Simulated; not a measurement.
# Br4Ru, PBE: a self-consistent calculation at fixed positions

Program: an electronic-structure code (development build), plane waves with its own PAW datasets. The cell is a known structure type with other elements put in, then strained and with its atoms displaced. It was generated, and needn't be a real material.

## Input

Lengths are in Å, energies in eV and positions fractional. Keys for the starting density, mixing and convergence are left out.

```yaml
crystal:
  lattice:
    - [4.062069, 4.402449, -0.054959]
    - [4.126027, -4.463358, -0.166298]
    - [0.099341, -0.047606, -3.927237]
  atoms:
    - { symbol: Br, position: [0.188946, 0.809026, 0.483591] }
    - { symbol: Br, position: [0.806095, 0.207546, 0.481786] }
    - { symbol: Ru, position: [0.998709, 0.009395, 0.004808] }
    - { symbol: Br, position: [0.281642, 0.281572, 0.001295] }
    - { symbol: Br, position: [0.710912, 0.722146, 0.005406] }
kpoints:
  mp_grid: { grid: [3, 3, 5], shift: [0.0, 0.0, 0.0] }
magnetization:
  spin_polarized: false
scf:
  occupations: { method: methfessel_paxton, width: 0.0187 }
  lower_state_search: "off"
hamiltonian:
  pseudopotentials: { kind: paw }
  xc: pbe
basis:
  ecutwfc: 420
```

## Result

- Free energy: -17012.0316 eV per cell, -3402.4063 eV per atom (its zero depends on the PAW datasets)
- Energy extrapolated to zero smearing: -17012.0316 eV per cell
- Valence electrons: 44
- k-points at the start of the run: 23
- Spin: not polarised

Electrons near each atom are the smooth valence density's integral over a sphere (radii in Å: Br 1.40, Ru 1.40). The spheres may overlap, only waves up to 11 Å⁻¹ are summed, and the values aren't ionic charges.

| Atom | Electrons |
|---|---|
| Br 1 | 6.02 |
| Br 2 | 6.01 |
| Ru 3 | 15.12 |
| Br 4 | 6.13 |
| Br 5 | 6.07 |

Long-wave Fourier components of the smooth valence density, as its integral over the cell times exp(-iG·r), in electrons:

| h k l | d, Å | Re | Im |
|---|---|---|---|
| 0 1 0 | 6.052 | 15.2 | -0.95 |
| 1 0 0 | 5.970 | 15.3 | 0.13 |
| 1 -1 0 | 4.432 | 14.4 | 0.67 |
| 1 1 0 | 4.090 | 12.3 | -1.02 |
| 0 0 1 | 3.922 | 11.5 | -1.44 |
| 0 1 1 | 3.377 | 7.15 | -1.03 |
| 1 0 1 | 3.311 | 6.68 | -0.53 |
| 1 0 -1 | 3.246 | 6.39 | 0.55 |
| 0 1 -1 | 3.212 | 6.96 | 0.01 |
| 0 2 0 | 3.026 | -0.25 | -0.55 |
| 2 0 0 | 2.985 | 0.44 | -0.22 |
| 1 -1 -1 | 2.973 | 19.2 | 1.05 |
| 1 1 1 | 2.907 | -0.93 | -1.13 |
| 1 -1 1 | 2.903 | 18.6 | 1.15 |

This state isn't known to be the ground state.
